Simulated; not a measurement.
# RbSbSe2, PBE: a self-consistent calculation at fixed positions

Program: an electronic-structure code (development build), plane waves with its own PAW datasets. The cell is a known structure type with other elements put in, at an estimated volume, with no exact symmetry. It was generated, and needn't be a real material.

## Input

Lengths are in Å, energies in eV and positions fractional. Keys for the starting density, mixing and convergence are left out.

```yaml
crystal:
  lattice:
    - [4.1948976, -0.10637229, -0.02802838]
    - [-2.18956956, 3.70755313, 0.07445306]
    - [-2.17860902, 1.39693186, 7.75979571]
  atoms:
    - { symbol: Rb, position: [0.53791, 0.50695, 0.501642] }
    - { symbol: Sb, position: [0.968518, 0.957552, 0.004109] }
    - { symbol: Se, position: [0.204898, 0.784071, 0.689642] }
    - { symbol: Se, position: [0.822147, 0.332367, 0.250672] }
kpoints:
  mp_grid: { grid: [5, 5, 3], shift: [0.5, 0.5, 0.0] }
magnetization:
  spin_polarized: false
scf:
  occupations: { method: fermi_dirac }
  lower_state_search: "off"
hamiltonian:
  pseudopotentials: { kind: paw }
  xc: pbe
basis:
  ecutwfc: 420
```

## Result

- Free energy: -20689.7031 eV per cell, -5172.4258 eV per atom (its zero depends on the PAW datasets)
- Energy extrapolated to zero smearing: -20689.7004 eV per cell
- Valence electrons: 56
- k-points at the start of the run: 38
- Spin: not polarised

Electrons near each atom are the smooth valence density's integral over a sphere (radii in Å: Rb 1.40, Sb 1.40, Se 1.40). The spheres may overlap, only waves up to 11 Å⁻¹ are summed, and the values aren't ionic charges.

| Atom | Electrons |
|---|---|
| Rb 1 | 7.68 |
| Sb 2 | 12.69 |
| Se 3 | 14.96 |
| Se 4 | 14.92 |

Long-wave Fourier components of the smooth valence density, as the integral over the cell of the density times exp(-iG·r), in electrons:

| h k l | d, Å | Re | Im |
|---|---|---|---|
| 0 0 1 | 7.722 | 0.07 | -1.24 |
| 0 0 2 | 3.861 | -5.87 | -9.19 |
| 1 -1 -1 | 3.684 | 4.38 | 0.51 |
| 0 1 0 | 3.587 | 1.08 | 4.11 |
| 1 0 0 | 3.520 | 13.4 | 2.31 |
| 0 1 1 | 3.513 | -7.61 | 6.06 |
| 1 -1 0 | 3.511 | -7.72 | -8.09 |
| 1 0 -1 | 3.396 | -8.14 | 7.23 |
| 1 -1 -2 | 3.167 | 35.7 | -3.03 |
| 0 1 -1 | 3.044 | 31.4 | -9.21 |
| 1 0 1 | 3.039 | 31.3 | 2.44 |
| 0 1 2 | 2.913 | 15.2 | 2.14 |
| 1 -1 1 | 2.861 | 12.0 | 3.76 |
| 1 0 -2 | 2.814 | 4.58 | 2.75 |

This state isn't known to be the ground state.
